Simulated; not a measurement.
# B6Th, r2SCAN: a self-consistent calculation at fixed positions

Program: an electronic-structure code (development build), plane waves with its own PAW datasets. The cell is strained, with displaced atoms. It was generated, and needn't be a real material.

## Input

Lengths are in Å, energies in eV and positions fractional. Keys for the starting density, mixing and convergence are left out.

```yaml
crystal:
  lattice:
    - [4.034106, -0.019109, 0.001523]
    - [-0.019109, 4.034504, 0.014612]
    - [0.001523, 0.014612, 4.022977]
  atoms:
    - { symbol: B, position: [0.220106, 0.498824, 0.473452] }
    - { symbol: B, position: [0.48756, 0.218728, 0.46168] }
    - { symbol: B, position: [0.804917, 0.48966, 0.467799] }
    - { symbol: B, position: [0.488579, 0.849988, 0.524703] }
    - { symbol: B, position: [0.503349, 0.520722, 0.200511] }
    - { symbol: B, position: [0.519481, 0.516593, 0.829472] }
    - { symbol: Th, position: [0.020133, 0.002514, 0.002062] }
kpoints:
  mp_grid: { grid: [5, 5, 5], shift: [0.0, 0.0, 0.0] }
magnetization:
  spin_polarized: false
scf:
  occupations: { method: fermi_dirac, width: 0.0229 }
  lower_state_search: "off"
hamiltonian:
  pseudopotentials: { kind: paw }
  xc: r2scan
basis:
  ecutwfc: 500
```

## Result

- Free energy: -14185.8196 eV per cell, -2026.5457 eV per atom (its zero depends on the PAW datasets)
- Energy extrapolated to zero smearing: -14185.8186 eV per cell
- Valence electrons: 30
- k-points at the start of the run: 63
- Spin: not polarised

Electrons near each atom are the smooth valence density's integral over a sphere (radii in Å: B 1.15, Th 1.40). The spheres may overlap, only waves up to 11 Å⁻¹ are summed, and the values aren't ionic charges.

| Atom | Electrons |
|---|---|
| B 1 | 3.91 |
| B 2 | 4.14 |
| B 3 | 3.65 |
| B 4 | 3.59 |
| B 5 | 4.22 |
| B 6 | 3.57 |
| Th 7 | 8.59 |

Long-wave Fourier components of the smooth valence density, as its integral over the cell times exp(-iG·r), in electrons:

| h k l | d, Å | Re | Im |
|---|---|---|---|
| 0 1 0 | 4.034 | -0.27 | -0.13 |
| 1 0 0 | 4.034 | -0.85 | -0.91 |
| 0 0 1 | 4.023 | -0.14 | -1.18 |
| 1 -1 0 | 2.866 | 4.28 | -0.53 |
| 0 1 1 | 2.859 | 3.43 | 1.13 |
| 1 0 1 | 2.850 | 4.09 | 0.04 |
| 1 0 -1 | 2.847 | 4.29 | -0.14 |
| 1 1 0 | 2.839 | 4.21 | -0.75 |
| 0 1 -1 | 2.838 | 4.32 | -0.22 |
| 1 -1 -1 | 2.339 | 4.27 | 0.10 |
| 1 -1 1 | 2.329 | 3.69 | -0.14 |
| 1 1 1 | 2.326 | 4.23 | -0.73 |
| 1 1 -1 | 2.313 | 3.41 | -0.51 |
| 0 2 0 | 2.017 | 2.72 | 0.11 |

This state isn't known to be the ground state.
